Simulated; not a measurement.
# Te2, PBE: a self-consistent calculation at fixed positions

Program: an electronic-structure code (development build), plane waves with its own PAW datasets. The cell is a crystal's, with a point defect. It was generated, and needn't be a real material.

## Input

Lengths are in Å, energies in eV and positions fractional. Keys for the starting density, mixing and convergence are left out.

```yaml
crystal:
  lattice:
    - [4.450519, -0.026886, -0.047568]
    - [-2.248543, 3.894349, 0.007667]
    - [-0.063268, -0.024753, 5.839401]
  atoms:
    - { symbol: Te, position: [0.336377, 0.957304, 0.311439] }
    - { symbol: Te, position: [0.964447, 0.200102, 0.601068] }
kpoints:
  mp_grid: { grid: [5, 5, 3], shift: [0.0, 0.0, 0.5] }
magnetization:
  spin_polarized: false
scf:
  occupations: { method: fermi_dirac }
  lower_state_search: "off"
hamiltonian:
  pseudopotentials: { kind: paw }
  xc: pbe
basis:
  ecutwfc: 420
```

## Result

- Free energy: -13958.9604 eV per cell, -6979.4802 eV per atom (its zero depends on the PAW datasets)
- Energy extrapolated to zero smearing: -13958.9309 eV per cell
- Valence electrons: 32
- k-points at the start of the run: 38
- Spin: not polarised

Electrons near each atom are the smooth valence density's integral over a sphere (radii in Å: Te 1.40). The spheres may overlap, only waves up to 11 Å⁻¹ are summed, and the values aren't ionic charges.

| Atom | Electrons |
|---|---|
| Te 1 | 13.91 |
| Te 2 | 13.91 |

Long-wave Fourier components of the smooth valence density, as its integral over the cell times exp(-iG·r), in electrons:

| h k l | d, Å | Re | Im |
|---|---|---|---|
| 0 0 1 | 5.838 | -16.0 | -4.51 |
| 0 1 0 | 3.881 | 14.3 | -7.68 |
| 1 -1 0 | 3.881 | -7.14 | 3.45 |
| 1 0 0 | 3.840 | 5.12 | -7.09 |
| 1 -1 -1 | 3.254 | 14.4 | -12.7 |
| 0 1 -1 | 3.245 | -13.9 | 13.5 |
| 1 0 -1 | 3.243 | 3.33 | -9.09 |
| 0 1 1 | 3.219 | 1.83 | -0.41 |
| 1 -1 1 | 3.210 | -10.2 | 1.80 |
| 1 0 1 | 3.175 | -14.9 | 11.8 |
| 0 0 2 | 2.919 | -3.74 | -2.29 |
| 1 0 -2 | 2.350 | -1.10 | 14.4 |
| 1 -1 -2 | 2.349 | -6.48 | 10.1 |
| 0 1 -2 | 2.342 | 3.59 | -6.18 |

This state isn't known to be the ground state.
